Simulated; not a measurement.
# N2K2Br6, PBE: a self-consistent calculation at fixed positions

Program: an electronic-structure code (development build), plane waves with its own PAW datasets. The cell is a known structure type with other elements put in, at an estimated volume. It was generated, and needn't be a real material.

## Input

Lengths are in Å, energies in eV and positions fractional. Keys for the starting density, mixing and convergence are left out.

```yaml
crystal:
  lattice:
    - [0.0, 3.974302, 0.0]
    - [8.681145, -1.987151, 0.0]
    - [3.847301, 0.0, -8.776893]
  atoms:
    - { symbol: "N", position: [0.731, 0.462, 0.579] }
    - { symbol: "N", position: [0.269, 0.538, 0.421] }
    - { symbol: K, position: [0.196, 0.392, 0.6849] }
    - { symbol: K, position: [0.804, 0.608, 0.3151] }
    - { symbol: Br, position: [0.33, 0.66, 0.7505] }
    - { symbol: Br, position: [0.67, 0.34, 0.2495] }
    - { symbol: Br, position: [0.6169, 0.2338, 0.9341] }
    - { symbol: Br, position: [0.3831, 0.7662, 0.0659] }
    - { symbol: Br, position: [0.0479, 0.0958, 0.6497] }
    - { symbol: Br, position: [0.9521, 0.9042, 0.3503] }
kpoints:
  mp_grid: { grid: [5, 3, 2], shift: [0.0, 0.5, 0.0] }
magnetization:
  spin_polarized: false
scf:
  occupations: { method: fermi_dirac, width: 0.0394 }
  lower_state_search: "off"
hamiltonian:
  pseudopotentials: { kind: paw }
  xc: pbe
total_charge: -1
basis:
  ecutwfc: 420
```

## Result

- Free energy: -20528.3834 eV per cell, -2052.8383 eV per atom (its zero depends on the PAW datasets)
- Energy extrapolated to zero smearing: -20528.3166 eV per cell
- Valence electrons: 71
- k-points at the start of the run: 16
- Spin: not polarised

Electrons near each atom are the smooth valence density's integral over a sphere (radii in Å: N 1.02, K 1.40, Br 1.40). The spheres may overlap, only waves up to 11 Å⁻¹ are summed, and the values aren't ionic charges.

| Atom | Electrons |
|---|---|
| N 1 | 4.29 |
| N 2 | 4.29 |
| K 3 | 8.33 |
| K 4 | 8.33 |
| Br 5 | 5.89 |
| Br 6 | 5.89 |
| Br 7 | 5.90 |
| Br 8 | 5.90 |
| Br 9 | 5.89 |
| Br 10 | 5.89 |

Long-wave Fourier components of the smooth valence density, as its integral over the cell times exp(-iG·r), in electrons:

| h k l | d, Å | Re | Im |
|---|---|---|---|
| 0 0 1 | 8.777 | -10.8 | 0.00 |
| 0 1 0 | 7.951 | -16.9 | 0.00 |
| 0 1 1 | 7.604 | 18.5 | 0.00 |
| 0 1 -1 | 4.981 | -1.53 | 0.00 |
| 0 1 2 | 4.728 | 0.22 | 0.00 |
| 0 0 2 | 4.388 | -10.3 | 0.00 |
| 0 2 1 | 4.334 | -15.2 | 0.00 |
| 0 2 0 | 3.975 | 0.80 | 0.00 |
| 1 0 0 | 3.856 | 1.06 | 0.00 |
| 1 -1 0 | 3.856 | 1.06 | 0.00 |
| 0 2 2 | 3.802 | 4.82 | 0.00 |
| 1 0 1 | 3.664 | 2.91 | 0.00 |
| 1 -1 -1 | 3.664 | 2.91 | 0.00 |
| 1 0 -1 | 3.410 | -21.5 | 0.00 |

This state isn't known to be the ground state.
